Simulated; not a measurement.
# O6Ba2YRu, a composed functional +U: a self-consistent calculation at fixed positions

Program: an electronic-structure code (development build), plane waves with its own PAW datasets. The cell is a slab in vacuum. It was generated, and needn't be a real material.

## Input

Lengths are in Å, energies in eV and positions fractional. Keys for the starting density, mixing and convergence are left out.

```yaml
crystal:
  lattice:
    - [5.995138, 0.0, 0.0]
    - [2.955706, -5.009548, 0.0]
    - [0.0, 0.0, 15.385578]
  atoms:
    - { symbol: O, position: [0.873241, 0.393815, 0.119991] }
    - { symbol: O, position: [0.546559, 0.531739, 0.263991] }
    - { symbol: O, position: [0.538747, 0.998676, 0.269912] }
    - { symbol: O, position: [0.876281, 0.848236, 0.130416] }
    - { symbol: O, position: [0.40413, 0.84867, 0.123732] }
    - { symbol: O, position: [0.015387, 0.540905, 0.270365] }
    - { symbol: Ba, position: [0.356141, 0.364547, 0.120224] }
    - { symbol: Ba, position: [0.056313, 0.990075, 0.279147] }
    - { symbol: "Y", position: [0.039208, 0.040325, 0.042051] }
    - { symbol: Ru, position: [0.686477, 0.702521, 0.198612] }
kpoints:
  mp_grid: { grid: [4, 4, 1], shift: [0.0, 0.0, 0.0] }
magnetization:
  spin_polarized: true
scf:
  occupations: { method: fermi_dirac }
hamiltonian:
  pseudopotentials: { kind: paw }
  xc: { exchange: rpw86, correlation: lyp }
  hubbard:
    projectors: all-electron-ortho-atomic
    sites: [{ species: Ru, l: d, u_eff: 3.34 }]
basis:
  ecutwfc: 420
```

## Result

- Free energy: -25250.5568 eV per cell, -2525.0557 eV per atom (its zero depends on the PAW datasets)
- Energy extrapolated to zero smearing: -25250.4743 eV per cell
- Valence electrons: 83
- k-points at the start of the run: 10
- Spin: collinear
- Total spin moment of the cell: about 2.6 μB

Electrons near each atom are the smooth valence density's integral over a sphere (radii in Å: O 0.95, Ba 1.40, Y 1.40, Ru 1.40). The spheres may overlap, only waves up to 11 Å⁻¹ are summed, and the values aren't ionic charges. The spin moments are the program's own, from other spheres that don't overlap.

| Atom | Electrons | Spin moment, μB |
|---|---|---|
| O 1 | 5.69 | 0.02 |
| O 2 | 5.60 | 0.17 |
| O 3 | 5.61 | 0.20 |
| O 4 | 5.66 | 0.03 |
| O 5 | 5.74 | 0.05 |
| O 6 | 5.54 | 0.09 |
| Ba 7 | 7.34 | 0.01 |
| Ba 8 | 7.30 | 0.01 |
| Y 9 | 8.97 | 0.02 |
| Ru 10 | 16.05 | 1.24 |

Eigenvalues of the Hubbard occupation matrices (spin up; spin down):

- Ru 10 4d: 0.50 0.51 0.91 0.95 0.96; 0.40 0.43 0.43 0.46 0.47

Long-wave Fourier components of the smooth valence density, as its integral over the cell times exp(-iG·r), in electrons:

| h k l | d, Å | Re | Im |
|---|---|---|---|
| 0 0 1 | 15.386 | 30.8 | -64.0 |
| 0 0 2 | 7.693 | -27.8 | -32.3 |
| 1 0 0 | 5.163 | 2.83 | 9.80 |
| 0 0 3 | 5.128 | -11.9 | 5.81 |
| 1 1 0 | 5.125 | -5.38 | -12.5 |
| 0 1 0 | 5.010 | 2.64 | 14.0 |
| 1 0 1 | 4.895 | 15.3 | 4.16 |
| 1 0 -1 | 4.895 | -6.12 | -0.55 |
| 1 1 1 | 4.863 | -7.77 | 3.24 |
| 1 1 -1 | 4.863 | 10.6 | -14.9 |
| 0 1 1 | 4.763 | 18.3 | 4.06 |
| 0 1 -1 | 4.763 | -10.8 | 0.12 |
| 1 0 2 | 4.287 | 15.4 | -10.4 |
| 1 0 -2 | 4.287 | 3.28 | -11.3 |

This state isn't known to be the ground state.
